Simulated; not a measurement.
# Cu4Ag4S4, r2SCAN +U: a self-consistent calculation at fixed positions

Program: an electronic-structure code (development build), plane waves with its own PAW datasets. The cell matches entry 9011277 of the Crystallography Open Database, at 1.050 times its volume per atom.

## Input

Lengths are in Å, energies in eV and positions fractional. Keys for the starting density, mixing and convergence are left out.

```yaml
crystal:
  lattice:
    - [4.109058, 0.0, 0.0]
    - [0.0, 6.698524, 0.0]
    - [0.0, 0.0, 8.044022]
  atoms:
    - { symbol: Cu, position: [0.0, 0.569, 0.72] }
    - { symbol: Cu, position: [0.0, 0.431, 0.22] }
    - { symbol: Cu, position: [0.5, 0.075, 0.738] }
    - { symbol: Cu, position: [0.5, 0.925, 0.238] }
    - { symbol: Ag, position: [0.0, 0.944, 0.5] }
    - { symbol: Ag, position: [0.0, 0.056, 0.0] }
    - { symbol: Ag, position: [0.5, 0.427, 0.9636] }
    - { symbol: Ag, position: [0.5, 0.573, 0.4636] }
    - { symbol: S, position: [0.0, 0.202, 0.712] }
    - { symbol: S, position: [0.0, 0.798, 0.212] }
    - { symbol: S, position: [0.5, 0.722, 0.768] }
    - { symbol: S, position: [0.5, 0.278, 0.268] }
kpoints:
  mp_grid: { grid: [5, 3, 3], shift: [0.0, 0.5, 0.5] }
magnetization:
  spin_polarized: false
scf:
  occupations: { method: gaussian, width: 0.2154 }
  lower_state_search: "off"
hamiltonian:
  pseudopotentials: { kind: paw }
  xc: r2scan
  hubbard:
    projectors: atomic
    sites: [{ species: Cu, l: d, u: 2.7, j: 0.82 }]
basis:
  ecutwfc: 500
```

## Result

- Free energy: -60565.2445 eV per cell, -5047.1037 eV per atom (its zero depends on the PAW datasets)
- Energy extrapolated to zero smearing: -60565.2445 eV per cell
- Valence electrons: 176
- k-points at the start of the run: 12
- Spin: not polarised

Electrons near each atom are the smooth valence density's integral over a sphere (radii in Å: Cu 1.40, Ag 1.40, S 1.32). The spheres may overlap, only waves up to 11 Å⁻¹ are summed, and the values aren't ionic charges.

| Atom | Electrons |
|---|---|
| Cu 1 | 18.51 |
| Cu 2 | 18.51 |
| Cu 3 | 18.72 |
| Cu 4 | 18.72 |
| Ag 5 | 18.01 |
| Ag 6 | 18.01 |
| Ag 7 | 17.94 |
| Ag 8 | 17.94 |
| S 9 | 5.52 |
| S 10 | 5.52 |
| S 11 | 5.38 |
| S 12 | 5.38 |

Eigenvalues of the Hubbard occupation matrices (for one spin):

- Cu 1 3d: 0.98 0.99 0.99 0.99 1.00
- Cu 2 3d: 0.98 0.99 0.99 0.99 1.00
- Cu 3 3d: 0.97 0.99 0.99 0.99 0.99
- Cu 4 3d: 0.97 0.99 0.99 0.99 0.99

Long-wave Fourier components of the smooth valence density, as the integral over the cell of the density times exp(-iG·r), in electrons:

| h k l | d, Å | Re | Im |
|---|---|---|---|
| 0 1 0 | 6.699 | 2.09 | 0.00 |
| 0 1 1 | 5.147 | 4.15 | -23.7 |
| 0 1 -1 | 5.147 | -4.15 | -23.7 |
| 0 0 2 | 4.022 | -19.8 | -5.43 |
| 1 1 0 | 3.503 | -1.51 | 0.00 |
| 1 -1 0 | 3.503 | -1.51 | 0.00 |
| 0 1 2 | 3.448 | 1.96 | -5.82 |
| 0 1 -2 | 3.448 | 1.96 | 5.82 |
| 0 2 0 | 3.349 | 63.9 | 0.00 |
| 1 1 1 | 3.211 | -17.6 | -0.42 |
| 1 1 -1 | 3.211 | 17.6 | -0.42 |
| 1 -1 1 | 3.211 | 17.6 | 0.42 |
| 1 -1 -1 | 3.211 | -17.6 | 0.42 |
| 0 2 1 | 3.092 | 46.3 | 9.79 |

This state isn't known to be the ground state.
